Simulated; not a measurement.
# CrS2Li, PBE +U with spin-orbit coupling: a self-consistent calculation at fixed positions

Program: an electronic-structure code (development build), plane waves with its own PAW datasets. The cell is strained, with displaced atoms. It was generated, and needn't be a real material.

## Input

Lengths are in Å, energies in eV and positions fractional. Keys for the starting density, mixing and convergence are left out.

```yaml
crystal:
  lattice:
    - [1.744231, 3.005459, -0.007577]
    - [-1.677607, 2.966994, -0.010371]
    - [0.004867, -0.01805, 5.88056]
  atoms:
    - { symbol: Cr, position: [0.010948, 0.010606, 0.009591], spin: 3, spin_axis: [0.82084, 0.18395, -0.54072] }
    - { symbol: S, position: [0.356534, 0.311666, 0.237302] }
    - { symbol: S, position: [0.671836, 0.661289, 0.782566] }
    - { symbol: Li, position: [0.972483, 0.00214, 0.47872] }
kpoints:
  mp_grid: { grid: [6, 6, 3], shift: [0.0, 0.0, 0.5] }
magnetization:
  noncollinear: true
  spin_orbit: true
scf:
  occupations: { method: cold, width: 0.2986 }
hamiltonian:
  pseudopotentials: { kind: paw_fr }
  xc: pbe
  hubbard:
    projectors: all-electron-ortho-atomic
    sites: [{ species: Cr, l: d, u_eff: 2.96 }]
basis:
  ecutwfc: 420
```

## Result

- Free energy: -5388.8037 eV per cell, -1347.2009 eV per atom (its zero depends on the PAW datasets)
- Energy extrapolated to zero smearing: -5388.8037 eV per cell
- Valence electrons: 29
- k-points at the start of the run: 108
- Spin: spinor wavefunctions
- Total spin moment of the cell: about (2.5, 0.6, -1.6) μB

Electrons near each atom are the smooth valence density's integral over a sphere (radii in Å: Cr 1.40, S 1.32, Li 1.40). The spheres may overlap, only waves up to 11 Å⁻¹ are summed, and the values aren't ionic charges. The spin moments are the program's own, under a smooth weight round each atom that overlaps its neighbours', so an atom can show some of a neighbour's spin and they needn't add up to the total.

| Atom | Electrons | Spin moment (x, y, z), μB |
|---|---|---|
| Cr 1 | 13.51 | 2.28, 0.51, -1.50 |
| S 2 | 5.54 | 0.01, 0.00, 0.00 |
| S 3 | 5.48 | -0.02, 0.00, 0.01 |
| Li 4 | 2.93 | 0.00, 0.00, 0.00 |

Eigenvalues of the Hubbard occupation matrices (spin and orbital together):

- Cr 1 3d: 0.07 0.07 0.08 0.28 0.28 0.50 0.51 0.99 0.99 0.99

Long-wave Fourier components of the smooth valence density, as the integral over the cell of the density times exp(-iG·r), in electrons:

| h k l | d, Å | Re | Im |
|---|---|---|---|
| 0 0 1 | 5.880 | 11.2 | -1.16 |
| 1 0 0 | 2.998 | 8.22 | -0.06 |
| 1 1 0 | 2.986 | 8.43 | -0.94 |
| 0 0 2 | 2.940 | 6.01 | 0.02 |
| 0 1 0 | 2.940 | 8.70 | -0.85 |
| 1 0 -1 | 2.672 | 10.1 | -0.23 |
| 1 0 1 | 2.669 | 3.08 | -1.05 |
| 1 1 -1 | 2.669 | 2.90 | -0.94 |
| 1 1 1 | 2.656 | 10.1 | -2.42 |
| 0 1 -1 | 2.635 | 10.1 | 0.71 |
| 0 1 1 | 2.625 | 2.86 | -1.39 |
| 1 1 -2 | 2.101 | 8.92 | -0.25 |
| 1 0 -2 | 2.101 | 10.0 | 0.28 |
| 1 0 2 | 2.097 | 8.74 | -0.77 |

This state isn't known to be the ground state.
